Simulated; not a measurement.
# Fe2Li2As2, a composed functional +U: a self-consistent calculation at fixed positions

Program: an electronic-structure code (development build), plane waves with its own PAW datasets. The cell is strained, with displaced atoms. It was generated, and needn't be a real material.

## Input

Lengths are in Å, energies in eV and positions fractional. Keys for the starting density, mixing and convergence are left out.

```yaml
crystal:
  lattice:
    - [3.63303, -0.04545, -0.02944]
    - [-0.04545, 3.631356, 0.002863]
    - [-0.0495, 0.004814, 6.121711]
  atoms:
    - { symbol: Fe, position: [0.001979, 0.986538, 0.002159] }
    - { symbol: Fe, position: [0.503482, 0.494002, 0.997825] }
    - { symbol: Li, position: [0.50487, 0.006748, 0.760517] }
    - { symbol: Li, position: [0.016151, 0.502149, 0.239498] }
    - { symbol: As, position: [0.508618, 0.008396, 0.250361] }
    - { symbol: As, position: [0.00278, 0.488613, 0.761991] }
kpoints:
  mp_grid: { grid: [5, 5, 3], shift: [0.0, 0.5, 0.0] }
magnetization:
  spin_polarized: false
scf:
  occupations: { method: fermi_dirac, width: 0.0345 }
  lower_state_search: "off"
hamiltonian:
  pseudopotentials: { kind: paw }
  xc: { exchange: rpw86, correlation: pbe }
  hubbard:
    projectors: all-electron-ortho-atomic
    sites: [{ species: Fe, l: d, u_eff: 6.17 }]
basis:
  ecutwfc: 420
```

## Result

- Free energy: -19190.2367 eV per cell, -3198.3728 eV per atom (its zero depends on the PAW datasets)
- Energy extrapolated to zero smearing: -19190.2324 eV per cell
- Valence electrons: 68
- k-points at the start of the run: 38
- Spin: not polarised

Electrons near each atom are the smooth valence density's integral over a sphere (radii in Å: Fe 1.40, Li 1.40, As 1.40). The spheres may overlap, only waves up to 11 Å⁻¹ are summed, and the values aren't ionic charges.

| Atom | Electrons |
|---|---|
| Fe 1 | 16.45 |
| Fe 2 | 16.45 |
| Li 3 | 3.49 |
| Li 4 | 3.49 |
| As 5 | 14.39 |
| As 6 | 14.48 |

Eigenvalues of the Hubbard occupation matrices (for one spin):

- Fe 1 3d: 0.38 0.57 0.83 0.90 0.93
- Fe 2 3d: 0.37 0.58 0.83 0.90 0.92

Long-wave Fourier components of the smooth valence density, as its integral over the cell times exp(-iG·r), in electrons:

| h k l | d, Å | Re | Im |
|---|---|---|---|
| 0 0 1 | 6.121 | 30.7 | -0.04 |
| 1 0 0 | 3.632 | 0.01 | 0.39 |
| 0 1 0 | 3.631 | -0.02 | -0.87 |
| 1 0 -1 | 3.146 | 0.34 | -16.5 |
| 0 1 1 | 3.124 | -0.52 | -16.6 |
| 0 1 -1 | 3.121 | -1.16 | 17.6 |
| 1 0 1 | 3.102 | 1.29 | 16.5 |
| 0 0 2 | 3.061 | -0.68 | 1.58 |
| 1 -1 0 | 2.600 | -0.68 | -0.69 |
| 1 1 0 | 2.536 | -0.47 | 1.70 |
| 1 -1 -1 | 2.404 | 19.4 | -1.54 |
| 1 -1 1 | 2.383 | 18.1 | -1.42 |
| 1 0 -2 | 2.359 | 0.11 | -0.23 |
| 1 1 -1 | 2.352 | 17.3 | 0.87 |

This state isn't known to be the ground state.
